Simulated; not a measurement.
# O6LiK2W, PBE: a self-consistent calculation at fixed positions

Program: an electronic-structure code (development build), plane waves with its own PAW datasets. The cell is a known structure type with other elements put in, then strained and with its atoms displaced. It was generated, and needn't be a real material.

## Input

Lengths are in Å, energies in eV and positions fractional. Keys for the starting density, mixing and convergence are left out.

```yaml
crystal:
  lattice:
    - [-0.00759, 5.648355, 0.006013]
    - [5.715427, -0.00759, -0.019536]
    - [2.86775, 2.816125, -4.037402]
  atoms:
    - { symbol: O, position: [0.26773, 0.207262, 0.001136] }
    - { symbol: O, position: [0.215711, 0.72939, 0.989976] }
    - { symbol: O, position: [0.72792, 0.78984, 0.993108] }
    - { symbol: O, position: [0.789819, 0.270054, 0.000333] }
    - { symbol: Li, position: [0.504276, 0.493661, 0.99277] }
    - { symbol: K, position: [0.752062, 0.25188, 0.493462] }
    - { symbol: K, position: [0.244739, 0.747237, 0.499485] }
    - { symbol: W, position: [0.008359, 0.000849, 0.993837] }
    - { symbol: O, position: [0.212687, 0.213399, 0.567161] }
    - { symbol: O, position: [0.788399, 0.785471, 0.432504] }
kpoints:
  mp_grid: { grid: [4, 4, 5], shift: [0.5, 0.5, 0.0] }
magnetization:
  spin_polarized: false
scf:
  occupations: { method: methfessel_paxton, width: 0.1243 }
  lower_state_search: "off"
hamiltonian:
  pseudopotentials: { kind: paw }
  xc: pbe
basis:
  ecutwfc: 420
```

## Result

- Free energy: -17068.3806 eV per cell, -1706.8381 eV per atom (its zero depends on the PAW datasets)
- Energy extrapolated to zero smearing: -17068.3789 eV per cell
- Valence electrons: 71
- k-points at the start of the run: 40
- Spin: not polarised

Electrons near each atom are the smooth valence density's integral over a sphere (radii in Å: O 0.95, Li 1.40, K 1.40, W 1.40). The spheres may overlap, only waves up to 11 Å⁻¹ are summed, and the values aren't ionic charges.

| Atom | Electrons |
|---|---|
| O 1 | 5.60 |
| O 2 | 5.57 |
| O 3 | 5.53 |
| O 4 | 5.55 |
| Li 5 | 3.12 |
| K 6 | 7.91 |
| K 7 | 7.91 |
| W 8 | 14.21 |
| O 9 | 5.78 |
| O 10 | 5.72 |

Long-wave Fourier components of the smooth valence density, as its integral over the cell times exp(-iG·r), in electrons:

| h k l | d, Å | Re | Im |
|---|---|---|---|
| 0 1 1 | 4.678 | 10.6 | 0.16 |
| 0 1 0 | 4.647 | 11.4 | -0.12 |
| 1 0 0 | 4.630 | 11.7 | -0.55 |
| 1 0 1 | 4.621 | 10.9 | -0.21 |
| 0 0 1 | 4.031 | 9.99 | 0.67 |
| 1 -1 0 | 4.023 | 8.39 | -0.51 |
| 1 1 1 | 4.012 | 8.37 | -0.76 |
| 0 2 1 | 2.858 | 11.1 | 0.19 |
| 1 -1 -1 | 2.856 | 9.87 | -0.57 |
| 1 1 2 | 2.848 | 9.45 | 0.70 |
| 1 1 0 | 2.839 | 9.96 | -0.58 |
| 1 -1 1 | 2.838 | 9.62 | 0.31 |
| 2 0 1 | 2.824 | 10.9 | -0.45 |
| 1 -2 -1 | 2.438 | 10.3 | -0.33 |

This state isn't known to be the ground state.
